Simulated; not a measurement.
# F8YCu4Ba2, RPBE +U: a self-consistent calculation at fixed positions

Program: an electronic-structure code (development build), plane waves with its own PAW datasets. The cell is a known structure type with other elements put in, then strained and with its atoms displaced. It was generated, and needn't be a real material.

## Input

Lengths are in Å, energies in eV and positions fractional. Keys for the starting density, mixing and convergence are left out.

```yaml
crystal:
  lattice:
    - [-3.972274, 0.027482, -0.001361]
    - [0.027699, -3.979011, -0.06985]
    - [-0.009026, 2.235051, 14.052125]
  atoms:
    - { symbol: F, position: [0.000175, 0.170873, 0.289041] }
    - { symbol: F, position: [0.003539, 0.878565, 0.711637] }
    - { symbol: F, position: [0.965133, 0.70713, 0.439008] }
    - { symbol: F, position: [0.013443, 0.277405, 0.562114] }
    - { symbol: "Y", position: [0.498585, 0.501314, 0.998317] }
    - { symbol: Cu, position: [0.00311, 0.031686, 0.128932] }
    - { symbol: Cu, position: [0.012295, 0.950214, 0.879859] }
    - { symbol: F, position: [0.497643, 0.047239, 0.109237] }
    - { symbol: F, position: [0.501006, 0.951878, 0.896805] }
    - { symbol: Ba, position: [0.473743, 0.625831, 0.265498] }
    - { symbol: Ba, position: [0.494373, 0.35159, 0.72887] }
    - { symbol: F, position: [0.013323, 0.550951, 0.101944] }
    - { symbol: F, position: [0.022668, 0.455275, 0.892928] }
    - { symbol: Cu, position: [0.016774, 0.185092, 0.418861] }
    - { symbol: Cu, position: [0.023169, 0.786516, 0.574625] }
kpoints:
  mp_grid: { grid: [5, 5, 2], shift: [0.5, 0.0, 0.5] }
magnetization:
  spin_polarized: false
scf:
  occupations: { method: fermi_dirac }
  lower_state_search: "off"
hamiltonian:
  pseudopotentials: { kind: paw }
  xc: rpbe
  hubbard:
    projectors: all-electron-ortho-atomic
    sites: [{ species: Cu, l: d, u_eff: 6.56 }]
total_charge: 1
basis:
  ecutwfc: 420
```

## Result

- Free energy: -48790.8656 eV per cell, -3252.7244 eV per atom (its zero depends on the PAW datasets)
- Energy extrapolated to zero smearing: -48790.7963 eV per cell
- Valence electrons: 162
- k-points at the start of the run: 25
- Spin: not polarised

Electrons near each atom are the smooth valence density's integral over a sphere (radii in Å: F 0.96, Y 1.40, Cu 1.40, Ba 1.40). The spheres may overlap, only waves up to 11 Å⁻¹ are summed, and the values aren't ionic charges.

| Atom | Electrons |
|---|---|
| F 1 | 6.74 |
| F 2 | 6.72 |
| F 3 | 6.74 |
| F 4 | 6.74 |
| Y 5 | 8.78 |
| Cu 6 | 18.94 |
| Cu 7 | 18.91 |
| F 8 | 6.75 |
| F 9 | 6.76 |
| Ba 10 | 7.32 |
| Ba 11 | 7.30 |
| F 12 | 6.76 |
| F 13 | 6.75 |
| Cu 14 | 18.94 |
| Cu 15 | 18.97 |

Eigenvalues of the Hubbard occupation matrices (for one spin):

- Cu 6 3d: 0.99 0.99 0.99 0.99 0.99
- Cu 7 3d: 0.98 0.99 0.99 0.99 0.99
- Cu 14 3d: 0.96 0.99 0.99 1.00 1.00
- Cu 15 3d: 0.96 0.99 0.99 1.00 1.00

Long-wave Fourier components of the smooth valence density, as its integral over the cell times exp(-iG·r), in electrons:

| h k l | d, Å | Re | Im |
|---|---|---|---|
| 0 0 1 | 14.011 | 7.47 | -1.31 |
| 0 0 2 | 7.005 | 18.6 | 0.42 |
| 0 0 3 | 4.670 | -22.1 | 2.26 |
| 1 0 0 | 3.972 | 71.8 | -7.48 |
| 0 1 -1 | 3.957 | 25.3 | 1.83 |
| 0 1 0 | 3.918 | 32.8 | 1.25 |
| 1 0 -1 | 3.822 | -25.8 | 1.60 |
| 1 0 1 | 3.820 | -23.4 | -0.33 |
| 0 1 -2 | 3.706 | -14.7 | 3.01 |
| 0 1 1 | 3.614 | -9.35 | 0.57 |
| 0 0 4 | 3.503 | -42.2 | 3.39 |
| 1 0 -2 | 3.457 | 18.2 | -2.03 |
| 1 0 2 | 3.454 | 17.2 | -0.13 |
| 0 1 -3 | 3.298 | -0.78 | -1.41 |

This state isn't known to be the ground state.
